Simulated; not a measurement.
# Mn4Si4Pr4, a composed functional: a self-consistent calculation at fixed positions

Program: an electronic-structure code (development build), plane waves with its own PAW datasets. The cell is a known structure type with other elements put in, at an estimated volume. It was generated, and needn't be a real material.

## Input

Lengths are in Å, energies in eV and positions fractional. Keys for the starting density, mixing and convergence are left out.

```yaml
crystal:
  lattice:
    - [7.069141, 0.0, 0.0]
    - [0.0, 4.12787, 0.0]
    - [0.0, 0.0, 8.177036]
  atoms:
    - { symbol: Mn, position: [0.134, 0.25, 0.069] }
    - { symbol: Mn, position: [0.366, 0.75, 0.569] }
    - { symbol: Mn, position: [0.634, 0.25, 0.431] }
    - { symbol: Mn, position: [0.866, 0.75, 0.931] }
    - { symbol: Si, position: [0.262, 0.25, 0.381] }
    - { symbol: Si, position: [0.238, 0.75, 0.881] }
    - { symbol: Si, position: [0.762, 0.25, 0.119] }
    - { symbol: Si, position: [0.738, 0.75, 0.619] }
    - { symbol: Pr, position: [0.033, 0.25, 0.681] }
    - { symbol: Pr, position: [0.467, 0.75, 0.181] }
    - { symbol: Pr, position: [0.533, 0.25, 0.819] }
    - { symbol: Pr, position: [0.967, 0.75, 0.319] }
kpoints:
  mp_grid: { grid: [3, 4, 3], shift: [0.5, 0.0, 0.0] }
magnetization:
  spin_polarized: false
scf:
  occupations: { method: fermi_dirac }
  lower_state_search: standard
hamiltonian:
  pseudopotentials: { kind: paw }
  xc: { exchange: r2scan, correlation: pbesol }
basis:
  ecutwfc: 500
```

## Result

- Free energy: -46026.7013 eV per cell, -3835.5584 eV per atom (its zero depends on the PAW datasets)
- Energy extrapolated to zero smearing: -46026.0285 eV per cell
- Valence electrons: 128
- k-points at the start of the run: 19 (the crystal's symmetry wasn't imposed)
- Spin: not polarised

Electrons near each atom are the smooth valence density's integral over a sphere (radii in Å: Mn 1.40, Si 1.40, Pr 1.40). The spheres may overlap, only waves up to 11 Å⁻¹ are summed, and the values aren't ionic charges.

| Atom | Electrons |
|---|---|
| Mn 1 | 14.29 |
| Mn 2 | 14.29 |
| Mn 3 | 14.29 |
| Mn 4 | 14.29 |
| Si 5 | 3.44 |
| Si 6 | 3.44 |
| Si 7 | 3.44 |
| Si 8 | 3.44 |
| Pr 9 | 10.46 |
| Pr 10 | 10.46 |
| Pr 11 | 10.46 |
| Pr 12 | 10.46 |

Long-wave Fourier components of the smooth valence density, as the integral over the cell of the density times exp(-iG·r), in electrons:

| h k l | d, Å | Re | Im |
|---|---|---|---|
| 1 0 1 | 5.348 | 16.7 | 0.00 |
| 1 0 -1 | 5.348 | 16.7 | 0.00 |
| 0 0 2 | 4.088 | 11.6 | 0.00 |
| 0 1 1 | 3.685 | 1.44 | 0.00 |
| 0 1 -1 | 3.685 | -1.44 | 0.00 |
| 1 0 2 | 3.539 | -23.8 | 0.00 |
| 1 0 -2 | 3.539 | 23.8 | 0.00 |
| 2 0 0 | 3.535 | 13.3 | 0.00 |
| 1 1 1 | 3.268 | -23.5 | 0.00 |
| 1 1 -1 | 3.268 | -23.5 | 0.00 |
| 1 -1 1 | 3.268 | 23.5 | 0.00 |
| 1 -1 -1 | 3.268 | 23.5 | 0.00 |
| 2 0 1 | 3.244 | -8.62 | 0.00 |
| 2 0 -1 | 3.244 | 8.62 | 0.00 |

This state isn't known to be the ground state. Spin polarisation was switched off, and a magnetic state may lie much lower.
